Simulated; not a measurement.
# LaSiAl2Ru2, r2SCAN: a self-consistent calculation at fixed positions

Program: an electronic-structure code (development build), plane waves with its own PAW datasets. The cell is a known structure type with other elements put in, at an estimated volume. It was generated, and needn't be a real material.

## Input

Lengths are in Å, energies in eV and positions fractional. Keys for the starting density, mixing and convergence are left out.

```yaml
crystal:
  lattice:
    - [4.28427, 0.0, 0.0]
    - [0.0, 4.28427, 0.0]
    - [0.0, 0.0, 5.760488]
  atoms:
    - { symbol: La, position: [0.0, 0.0, 0.5] }
    - { symbol: Si, position: [0.0, 0.0, 0.0] }
    - { symbol: Al, position: [0.5, 0.5, 0.2537] }
    - { symbol: Al, position: [0.5, 0.5, 0.7463] }
    - { symbol: Ru, position: [0.0, 0.5, 0.0] }
    - { symbol: Ru, position: [0.5, 0.0, 0.0] }
kpoints:
  mp_grid: { grid: [4, 4, 3], shift: [0.5, 0.5, 0.0] }
magnetization:
  spin_polarized: false
scf:
  occupations: { method: gaussian, width: 0.2762 }
  lower_state_search: "off"
hamiltonian:
  pseudopotentials: { kind: paw }
  xc: r2scan
basis:
  ecutwfc: 500
```

## Result

- Free energy: -19768.8830 eV per cell, -3294.8138 eV per atom (its zero depends on the PAW datasets)
- Energy extrapolated to zero smearing: -19768.8294 eV per cell
- Valence electrons: 53
- k-points at the start of the run: 6
- Spin: not polarised

Electrons near each atom are the smooth valence density's integral over a sphere (radii in Å: La 1.40, Si 1.40, Al 1.40, Ru 1.40). The spheres may overlap, only waves up to 11 Å⁻¹ are summed, and the values aren't ionic charges.

| Atom | Electrons |
|---|---|
| La 1 | 8.24 |
| Si 2 | 5.08 |
| Al 3 | 2.27 |
| Al 4 | 2.27 |
| Ru 5 | 15.71 |
| Ru 6 | 15.71 |

Long-wave Fourier components of the smooth valence density, as its integral over the cell times exp(-iG·r), in electrons:

| h k l | d, Å | Re | Im |
|---|---|---|---|
| 0 0 1 | 5.761 | 22.4 | 0.00 |
| 0 1 0 | 4.284 | 5.84 | 0.00 |
| 1 0 0 | 4.284 | 5.84 | 0.00 |
| 0 1 1 | 3.438 | -3.33 | 0.00 |
| 0 1 -1 | 3.438 | -3.33 | 0.00 |
| 1 0 1 | 3.438 | -3.33 | 0.00 |
| 1 0 -1 | 3.438 | -3.33 | 0.00 |
| 1 1 0 | 3.029 | -13.5 | 0.00 |
| 1 -1 0 | 3.029 | -13.5 | 0.00 |
| 0 0 2 | 2.880 | 22.3 | 0.00 |
| 1 1 1 | 2.681 | -19.8 | 0.00 |
| 1 1 -1 | 2.681 | -19.8 | 0.00 |
| 1 -1 1 | 2.681 | -19.8 | 0.00 |
| 1 -1 -1 | 2.681 | -19.8 | 0.00 |

This state isn't known to be the ground state.
